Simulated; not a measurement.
# BiNaO6Li6, a composed functional: a self-consistent calculation at fixed positions

Program: an electronic-structure code (development build), plane waves with its own PAW datasets. The cell is a known structure type with other elements put in, at an estimated volume. It was generated, and needn't be a real material.

## Input

Lengths are in Å, energies in eV and positions fractional. Keys for the starting density, mixing and convergence are left out.

```yaml
crystal:
  lattice:
    - [4.062803, 2.34566, 2.347437]
    - [-4.062803, 2.34566, 2.347437]
    - [0.0, -4.691321, 2.347437]
  atoms:
    - { symbol: Bi, position: [0.0, 0.0, 0.0] }
    - { symbol: Na, position: [0.5, 0.5, 0.5] }
    - { symbol: O, position: [0.2781, 0.9103, 0.2781] }
    - { symbol: O, position: [0.2781, 0.2781, 0.9103] }
    - { symbol: O, position: [0.9103, 0.2781, 0.2781] }
    - { symbol: O, position: [0.7219, 0.0897, 0.7219] }
    - { symbol: O, position: [0.0897, 0.7219, 0.7219] }
    - { symbol: O, position: [0.7219, 0.7219, 0.0897] }
    - { symbol: Li, position: [0.6549, 0.3451, 0.0] }
    - { symbol: Li, position: [0.0, 0.6549, 0.3451] }
    - { symbol: Li, position: [0.3451, 0.0, 0.6549] }
    - { symbol: Li, position: [0.3451, 0.6549, 0.0] }
    - { symbol: Li, position: [0.0, 0.3451, 0.6549] }
    - { symbol: Li, position: [0.6549, 0.0, 0.3451] }
kpoints:
  mp_grid: { grid: [4, 4, 4], shift: [0.0, 0.0, 0.0] }
magnetization:
  spin_polarized: false
scf:
  occupations: { method: tetrahedron }
  lower_state_search: "off"
hamiltonian:
  pseudopotentials: { kind: paw }
  xc: { exchange: pbe, correlation: lyp }
basis:
  ecutwfc: 420
```

## Result

- Free energy: -18514.1598 eV per cell, -1322.4400 eV per atom (its zero depends on the PAW datasets)
- Valence electrons: 78
- k-points at the start of the run: 13
- Spin: not polarised

Electrons near each atom are the smooth valence density's integral over a sphere (radii in Å: Bi 1.40, Na 1.40, O 0.95, Li 1.40). The spheres may overlap, only waves up to 11 Å⁻¹ are summed, and the values aren't ionic charges.

| Atom | Electrons |
|---|---|
| Bi 1 | 13.48 |
| Na 2 | 8.17 |
| O 3 | 5.78 |
| O 4 | 5.78 |
| O 5 | 5.78 |
| O 6 | 5.78 |
| O 7 | 5.78 |
| O 8 | 5.78 |
| Li 9 | 4.29 |
| Li 10 | 4.29 |
| Li 11 | 4.29 |
| Li 12 | 4.29 |
| Li 13 | 4.29 |
| Li 14 | 4.29 |

Long-wave Fourier components of the smooth valence density, as its integral over the cell times exp(-iG·r), in electrons:

| h k l | d, Å | Re | Im |
|---|---|---|---|
| 0 0 1 | 4.978 | 8.48 | 0.00 |
| 0 1 0 | 4.978 | 8.48 | 0.00 |
| 1 0 0 | 4.978 | 8.48 | 0.00 |
| 1 0 -1 | 4.063 | 6.99 | 0.00 |
| 0 1 -1 | 4.063 | 6.99 | 0.00 |
| 1 -1 0 | 4.063 | 6.99 | 0.00 |
| 0 1 1 | 3.149 | 12.6 | 0.00 |
| 1 0 1 | 3.149 | 12.6 | 0.00 |
| 1 1 0 | 3.149 | 12.6 | 0.00 |
| 1 1 -1 | 3.147 | 12.7 | 0.00 |
| 1 -1 1 | 3.147 | 12.7 | 0.00 |
| 1 -1 -1 | 3.147 | 12.7 | 0.00 |
| 0 0 2 | 2.489 | 1.79 | 0.00 |
| 0 2 0 | 2.489 | 1.79 | 0.00 |

This state isn't known to be the ground state.
